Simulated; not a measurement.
# PCuHf, a composed functional: a self-consistent calculation at fixed positions

Program: an electronic-structure code (development build), plane waves with its own PAW datasets. The cell is strained, with displaced atoms. It was generated, and needn't be a real material.

## Input

Lengths are in Å, energies in eV and positions fractional. Keys for the starting density, mixing and convergence are left out.

```yaml
crystal:
  lattice:
    - [1.92574, 3.355222, 0.003547]
    - [-1.927899, 3.356469, -0.001117]
    - [0.007561, 0.002275, 6.265158]
  atoms:
    - { symbol: P, position: [0.400752, 0.372742, 0.222375] }
    - { symbol: Cu, position: [0.340309, 0.271221, 0.635711], spin: 1.0 }
    - { symbol: Hf, position: [0.09425, 0.913082, 0.99889] }
kpoints:
  mp_grid: { grid: [3, 3, 2], shift: [0, 0, 0] }
magnetization:
  spin_polarized: true
scf:
  occupations: { method: fermi_dirac }
hamiltonian:
  pseudopotentials: { kind: paw }
  xc: { preset: r2scan0, exx: 0.053 }
basis:
  ecutwfc: 500
```

## Result

The hybrid ran on the mesh above. Its free energy and density were then corrected to a 5×5×3 mesh, by adding the change that an r2SCAN run showed between the two meshes.

- Free energy: -23120.7271 eV per cell, -7706.9090 eV per atom (its zero depends on the PAW datasets)
- Valence electrons: 50
- k-points at the start of the run: 10
- Spin: collinear, with every site's spin moment under 0.01 μB

Electrons near each atom are the smooth valence density's integral over a sphere (radii in Å: P 1.39, Cu 1.40, Hf 1.40). The spheres may overlap, only waves up to 11 Å⁻¹ are summed, and the values aren't ionic charges.

| Atom | Electrons |
|---|---|
| P 1 | 4.67 |
| Cu 2 | 18.07 |
| Hf 3 | 23.79 |

Long-wave Fourier components of the smooth valence density, as its integral over the cell times exp(-iG·r), in electrons:

| h k l | d, Å | Re | Im |
|---|---|---|---|
| 0 0 1 | 6.265 | 12.2 | 9.53 |
| 1 1 0 | 3.356 | 7.14 | 11.3 |
| 0 1 0 | 3.343 | 12.1 | -7.14 |
| 1 0 0 | 3.341 | 5.28 | -24.5 |
| 0 0 2 | 3.133 | 13.8 | -15.3 |
| 1 1 1 | 2.959 | 19.1 | -15.1 |
| 1 1 -1 | 2.957 | 29.8 | 2.06 |
| 0 1 -1 | 2.951 | 5.91 | 18.1 |
| 1 0 1 | 2.951 | 27.3 | -6.27 |
| 0 1 1 | 2.947 | 25.2 | 17.8 |
| 1 0 -1 | 2.945 | 10.7 | 2.58 |
| 1 1 2 | 2.291 | 23.8 | 7.19 |
| 1 1 -2 | 2.289 | 6.95 | -12.0 |
| 1 0 2 | 2.288 | 2.50 | 1.10 |

This state isn't known to be the ground state.
